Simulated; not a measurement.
# O2Nb6As2, PBE with spin-orbit coupling: a self-consistent calculation at fixed positions

Program: an electronic-structure code (development build), plane waves with its own PAW datasets. The cell is a known structure type with other elements put in, at an estimated volume. It was generated, and needn't be a real material.

## Input

Lengths are in Å, energies in eV and positions fractional. Keys for the starting density, mixing and convergence are left out.

```yaml
crystal:
  lattice:
    - [3.309869, 0.0, 0.0]
    - [1.654935, -5.364781, 0.0]
    - [0.0, 0.0, -8.146638]
  atoms:
    - { symbol: O, position: [0.5, 0.0, 0.0] }
    - { symbol: O, position: [0.5, 0.0, 0.5] }
    - { symbol: Nb, position: [0.1283, 0.7434, 0.948] }
    - { symbol: Nb, position: [0.8717, 0.2566, 0.448] }
    - { symbol: Nb, position: [0.8717, 0.2566, 0.052] }
    - { symbol: Nb, position: [0.1283, 0.7434, 0.552] }
    - { symbol: As, position: [0.756, 0.488, 0.75] }
    - { symbol: As, position: [0.244, 0.512, 0.25] }
    - { symbol: Nb, position: [0.452, 0.096, 0.75] }
    - { symbol: Nb, position: [0.548, 0.904, 0.25] }
kpoints:
  mp_grid: { grid: [6, 4, 3], shift: [0.5, 0.5, 0.0] }
magnetization:
  noncollinear: true
  spin_orbit: true
scf:
  occupations: { method: fermi_dirac }
hamiltonian:
  pseudopotentials: { kind: paw_fr }
  xc: pbe
basis:
  ecutwfc: 420
```

## Result

- Free energy: -38170.8678 eV per cell, -3817.0868 eV per atom (its zero depends on the PAW datasets)
- Energy extrapolated to zero smearing: -38170.7356 eV per cell
- Valence electrons: 120
- k-points at the start of the run: 24
- Spin: spinor wavefunctions, with every site's spin moment under 0.01 μB

Electrons near each atom are the smooth valence density's integral over a sphere (radii in Å: O 0.95, Nb 1.40, As 1.40). The spheres may overlap, only waves up to 11 Å⁻¹ are summed, and the values aren't ionic charges.

| Atom | Electrons |
|---|---|
| O 1 | 5.84 |
| O 2 | 5.84 |
| Nb 3 | 11.54 |
| Nb 4 | 11.54 |
| Nb 5 | 11.54 |
| Nb 6 | 11.54 |
| As 7 | 14.53 |
| As 8 | 14.53 |
| Nb 9 | 11.61 |
| Nb 10 | 11.61 |

Long-wave Fourier components of the smooth valence density, as its integral over the cell times exp(-iG·r), in electrons:

| h k l | d, Å | Re | Im |
|---|---|---|---|
| 0 1 0 | 5.365 | 0.16 | 0.00 |
| 0 1 1 | 4.481 | 0.41 | 0.00 |
| 0 1 -1 | 4.481 | -0.41 | 0.00 |
| 0 0 2 | 4.073 | -3.46 | 0.00 |
| 0 1 2 | 3.244 | 16.8 | 0.00 |
| 0 1 -2 | 3.244 | 16.8 | 0.00 |
| 1 1 0 | 3.163 | -1.65 | 0.00 |
| 1 0 0 | 3.163 | -1.65 | 0.00 |
| 1 1 1 | 2.948 | 9.74 | 0.00 |
| 1 1 -1 | 2.948 | -9.74 | 0.00 |
| 1 0 1 | 2.948 | -9.74 | 0.00 |
| 1 0 -1 | 2.948 | 9.74 | 0.00 |
| 0 2 0 | 2.682 | 7.07 | 0.00 |
| 0 2 1 | 2.548 | 8.11 | 0.00 |

This state isn't known to be the ground state.
